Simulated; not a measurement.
# TbSi2Ag2, PBE: a self-consistent calculation at fixed positions

Program: an electronic-structure code (development build), plane waves with its own PAW datasets. The cell is strained, with displaced atoms. It was generated, and needn't be a real material.

## Input

Lengths are in Å, energies in eV and positions fractional. Keys for the starting density, mixing and convergence are left out.

```yaml
crystal:
  lattice:
    - [-0.004579, 4.376254, -0.084893]
    - [4.328157, -0.004579, 0.004124]
    - [2.156435, 2.296041, -5.300821]
  atoms:
    - { symbol: Tb, position: [0.007328, 0.992011, 0.008137] }
    - { symbol: Si, position: [0.39352, 0.388668, 0.214179] }
    - { symbol: Si, position: [0.580286, 0.615276, 0.796785] }
    - { symbol: Ag, position: [0.756254, 0.244605, 0.507249] }
    - { symbol: Ag, position: [0.245892, 0.752425, 0.498965] }
kpoints:
  mp_grid: { grid: [5, 5, 4], shift: [0.5, 0.0, 0.0] }
magnetization:
  spin_polarized: true
scf:
  occupations: { method: fermi_dirac }
hamiltonian:
  pseudopotentials: { kind: paw }
  xc: pbe
basis:
  ecutwfc: 420
```

## Result

- Free energy: -26398.2977 eV per cell, -5279.6595 eV per atom (its zero depends on the PAW datasets)
- Energy extrapolated to zero smearing: -26398.1828 eV per cell
- Valence electrons: 65
- k-points at the start of the run: 51
- Spin: collinear
- Total spin moment of the cell: about 5.8 μB

Electrons near each atom are the smooth valence density's integral over a sphere (radii in Å: Tb 1.40, Si 1.40, Ag 1.40). The spheres may overlap, only waves up to 11 Å⁻¹ are summed, and the values aren't ionic charges. The spin moments are the program's own, from other spheres that don't overlap.

| Atom | Electrons | Spin moment, μB |
|---|---|---|
| Tb 1 | 16.66 | 5.74 |
| Si 2 | 3.48 | -0.01 |
| Si 3 | 3.46 | -0.01 |
| Ag 4 | 18.16 | 0.00 |
| Ag 5 | 18.16 | -0.01 |

Long-wave Fourier components of the smooth valence density, as its integral over the cell times exp(-iG·r), in electrons:

| h k l | d, Å | Re | Im |
|---|---|---|---|
| 0 0 1 | 5.257 | -15.9 | -0.21 |
| 1 0 1 | 4.097 | 9.10 | -1.48 |
| 0 1 0 | 4.005 | 11.6 | 0.75 |
| 0 1 1 | 4.000 | 10.6 | 0.15 |
| 1 0 0 | 3.982 | 11.5 | -0.93 |
| 1 -1 0 | 3.079 | -11.7 | -0.49 |
| 1 1 1 | 3.073 | -11.7 | -0.03 |
| 1 0 2 | 2.791 | 13.5 | -1.70 |
| 0 1 -1 | 2.726 | 10.0 | 1.06 |
| 0 1 2 | 2.721 | 10.4 | -0.57 |
| 1 -1 1 | 2.692 | 33.7 | -2.36 |
| 1 1 2 | 2.685 | 33.9 | -1.87 |
| 1 0 -1 | 2.683 | 10.7 | 0.10 |
| 0 0 2 | 2.629 | 31.7 | -1.85 |

This state isn't known to be the ground state. An open f shell has many self-consistent states, and a run often ends in a higher one.
